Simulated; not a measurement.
# CoK2F6, PBE: a self-consistent calculation at fixed positions

Program: an electronic-structure code (development build), plane waves with its own PAW datasets. The cell is a known structure type with other elements put in, at an estimated volume. It was generated, and needn't be a real material.

## Input

Lengths are in Å, energies in eV and positions fractional. Keys for the starting density, mixing and convergence are left out.

```yaml
crystal:
  lattice:
    - [0.0, 4.10953183, 4.10953183]
    - [4.10953183, 0.0, 4.10953183]
    - [4.10953183, 4.10953183, 0.0]
  atoms:
    - { symbol: Co, position: [0.0, 0.0, 0.0], spin: 5.0 }
    - { symbol: K, position: [0.25, 0.25, 0.25] }
    - { symbol: K, position: [0.75, 0.75, 0.75] }
    - { symbol: F, position: [0.773445768, 0.226554232, 0.226554232] }
    - { symbol: F, position: [0.226554232, 0.773445768, 0.773445768] }
    - { symbol: F, position: [0.226554232, 0.773445768, 0.226554232] }
    - { symbol: F, position: [0.773445768, 0.226554232, 0.773445768] }
    - { symbol: F, position: [0.226554232, 0.226554232, 0.773445768] }
    - { symbol: F, position: [0.773445768, 0.773445768, 0.226554232] }
kpoints:
  mp_grid: { grid: [4, 4, 4], shift: [0.0, 0.0, 0.0] }
magnetization:
  spin_polarized: true
scf:
  occupations: { method: fermi_dirac, width: 0.0866 }
hamiltonian:
  pseudopotentials: { kind: paw }
  xc: pbe
basis:
  ecutwfc: 420
```

## Result

- Free energy: -13055.9606 eV per cell, -1450.6623 eV per atom (its zero depends on the PAW datasets)
- Energy extrapolated to zero smearing: -13055.8813 eV per cell
- Valence electrons: 77
- k-points at the start of the run: 8
- Spin: collinear
- Total spin moment of the cell: about 1.0 μB

Electrons near each atom are the smooth valence density's integral over a sphere (radii in Å: Co 1.39, K 1.40, F 0.96). The spheres may overlap, only waves up to 11 Å⁻¹ are summed, and the values aren't ionic charges. The spin moments are the program's own, from other spheres that don't overlap.

| Atom | Electrons | Spin moment, μB |
|---|---|---|
| Co 1 | 17.87 | 0.77 |
| K 2 | 7.80 | 0.00 |
| K 3 | 7.80 | 0.00 |
| F 4 | 6.65 | 0.02 |
| F 5 | 6.65 | 0.02 |
| F 6 | 6.65 | 0.02 |
| F 7 | 6.65 | 0.02 |
| F 8 | 6.65 | 0.02 |
| F 9 | 6.65 | 0.02 |

Long-wave Fourier components of the smooth valence density, as its integral over the cell times exp(-iG·r), in electrons:

| h k l | d, Å | Re | Im |
|---|---|---|---|
| 0 0 1 | 4.745 | 20.1 | 0.00 |
| 0 1 0 | 4.745 | 20.1 | 0.00 |
| 1 0 0 | 4.745 | 20.1 | 0.00 |
| 1 1 1 | 4.745 | 20.1 | 0.00 |
| 0 1 1 | 4.109 | 14.1 | 0.00 |
| 1 0 1 | 4.109 | 14.1 | 0.00 |
| 1 1 0 | 4.109 | 14.1 | 0.00 |
| 0 1 -1 | 2.906 | 12.1 | 0.00 |
| 1 0 -1 | 2.906 | 12.1 | 0.00 |
| 1 1 2 | 2.906 | 12.1 | 0.00 |
| 1 2 1 | 2.906 | 12.1 | 0.00 |
| 1 -1 0 | 2.906 | 12.1 | 0.00 |
| 2 1 1 | 2.906 | 12.1 | 0.00 |
| 0 1 2 | 2.478 | 9.74 | 0.00 |

This state isn't known to be the ground state.
